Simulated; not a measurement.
# Rh2Hf4, r2SCAN: a self-consistent calculation at fixed positions

Program: an electronic-structure code (development build), plane waves with its own PAW datasets. The cell is a known structure type with other elements put in, at an estimated volume. It was generated, and needn't be a real material.

## Input

Lengths are in Å, energies in eV and positions fractional. Keys for the starting density, mixing and convergence are left out.

```yaml
crystal:
  lattice:
    - [-3.267837, 3.267837, 2.679575]
    - [3.267837, -3.267837, 2.679575]
    - [3.267837, 3.267837, -2.679575]
  atoms:
    - { symbol: Rh, position: [0.25, 0.25, 0.0] }
    - { symbol: Rh, position: [0.75, 0.75, 0.0] }
    - { symbol: Hf, position: [0.663, 0.163, 0.826] }
    - { symbol: Hf, position: [0.163, 0.337, 0.5] }
    - { symbol: Hf, position: [0.337, 0.837, 0.174] }
    - { symbol: Hf, position: [0.837, 0.663, 0.5] }
kpoints:
  mp_grid: { grid: [4, 4, 4], shift: [0.5, 0.5, 0.5] }
magnetization:
  spin_polarized: false
scf:
  occupations: { method: fermi_dirac }
  lower_state_search: "off"
hamiltonian:
  pseudopotentials: { kind: paw }
  xc: r2scan
basis:
  ecutwfc: 500
```

## Result

- Free energy: -75766.3348 eV per cell, -12627.7225 eV per atom (its zero depends on the PAW datasets)
- Energy extrapolated to zero smearing: -75766.1999 eV per cell
- Valence electrons: 138
- k-points at the start of the run: 11
- Spin: not polarised

Electrons near each atom are the smooth valence density's integral over a sphere (radii in Å: Rh 1.40, Hf 1.40). The spheres may overlap, only waves up to 11 Å⁻¹ are summed, and the values aren't ionic charges.

| Atom | Electrons |
|---|---|
| Rh 1 | 16.63 |
| Rh 2 | 16.63 |
| Hf 3 | 23.98 |
| Hf 4 | 23.98 |
| Hf 5 | 23.98 |
| Hf 6 | 23.98 |

Long-wave Fourier components of the smooth valence density, as the integral over the cell of the density times exp(-iG·r), in electrons:

| h k l | d, Å | Re | Im |
|---|---|---|---|
| 0 0 1 | 4.621 | 4.48 | 0.00 |
| 1 -1 0 | 4.621 | 4.48 | 0.00 |
| 1 -1 1 | 3.268 | -10.7 | 0.00 |
| 1 -1 -1 | 3.268 | -10.7 | 0.00 |
| 1 1 -1 | 2.680 | 44.6 | 0.00 |
| 0 1 1 | 2.566 | 46.9 | 0.00 |
| 0 1 -2 | 2.566 | -46.9 | 0.00 |
| 1 0 1 | 2.566 | -46.9 | 0.00 |
| 1 0 -2 | 2.566 | 46.9 | 0.00 |
| 1 -2 0 | 2.566 | -46.9 | 0.00 |
| 1 -2 1 | 2.566 | 46.9 | 0.00 |
| 2 -1 0 | 2.566 | 46.9 | 0.00 |
| 2 -1 -1 | 2.566 | -46.9 | 0.00 |
| 0 2 -1 | 2.318 | -31.5 | 0.00 |

This state isn't known to be the ground state.
